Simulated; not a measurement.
# Cu2H2F4, r2SCAN: a self-consistent calculation at fixed positions

Program: an electronic-structure code (development build), plane waves with its own PAW datasets. The cell is a known structure type with other elements put in, then strained and with its atoms displaced. It was generated, and needn't be a real material.

## Input

Lengths are in Å, energies in eV and positions fractional. Keys for the starting density, mixing and convergence are left out.

```yaml
crystal:
  lattice:
    - [-2.438662, 2.436617, 2.929443]
    - [2.429257, -2.427557, 2.914069]
    - [2.435211, 2.424106, -2.921899]
  atoms:
    - { symbol: Cu, position: [0.992396, 0.97985, 0.989513] }
    - { symbol: Cu, position: [0.484127, 0.505139, 0.003482] }
    - { symbol: H, position: [0.512446, 0.99986, 0.507223] }
    - { symbol: H, position: [0.00493, 0.515623, 0.520718] }
    - { symbol: F, position: [0.639292, 0.143577, 0.792072] }
    - { symbol: F, position: [0.1344, 0.355081, 0.501127] }
    - { symbol: F, position: [0.366643, 0.86034, 0.223046] }
    - { symbol: F, position: [0.863658, 0.638119, 0.497925] }
kpoints:
  mp_grid: { grid: [5, 5, 5], shift: [0.5, 0.5, 0.5] }
magnetization:
  spin_polarized: false
scf:
  occupations: { method: fermi_dirac, width: 0.1268 }
  lower_state_search: "off"
hamiltonian:
  pseudopotentials: { kind: paw }
  xc: r2scan
total_charge: 1
basis:
  ecutwfc: 500
```

## Result

- Free energy: -16537.0126 eV per cell, -2067.1266 eV per atom (its zero depends on the PAW datasets)
- Energy extrapolated to zero smearing: -16536.9481 eV per cell
- Valence electrons: 67
- k-points at the start of the run: 63
- Spin: not polarised

Electrons near each atom are the smooth valence density's integral over a sphere (radii in Å: Cu 1.40, H 0.66, F 0.96). The spheres may overlap, only waves up to 11 Å⁻¹ are summed, and the values aren't ionic charges.

| Atom | Electrons |
|---|---|
| Cu 1 | 19.09 |
| Cu 2 | 19.28 |
| H 3 | 1.59 |
| H 4 | 1.75 |
| F 5 | 6.94 |
| F 6 | 6.94 |
| F 7 | 6.97 |
| F 8 | 7.00 |

Long-wave Fourier components of the smooth valence density, as its integral over the cell times exp(-iG·r), in electrons:

| h k l | d, Å | Re | Im |
|---|---|---|---|
| 1 0 -1 | 3.744 | -0.73 | -2.05 |
| 1 0 0 | 3.743 | 0.13 | -0.60 |
| 0 1 0 | 3.733 | -0.12 | 2.26 |
| 0 1 -1 | 3.731 | -0.02 | 0.99 |
| 1 -1 0 | 3.441 | 19.7 | 0.88 |
| 0 0 1 | 3.436 | 20.4 | 0.63 |
| 1 1 -1 | 2.922 | 50.8 | 3.24 |
| 1 -1 -1 | 2.432 | 22.8 | 0.10 |
| 1 -1 1 | 2.430 | 23.5 | 1.33 |
| 2 0 -1 | 2.232 | 15.9 | 3.01 |
| 1 1 -2 | 2.226 | 17.3 | 1.78 |
| 1 1 0 | 2.226 | 16.5 | 2.76 |
| 0 2 -1 | 2.222 | 16.8 | 1.65 |
| 2 -1 -1 | 2.042 | -11.4 | -4.00 |

This state isn't known to be the ground state.
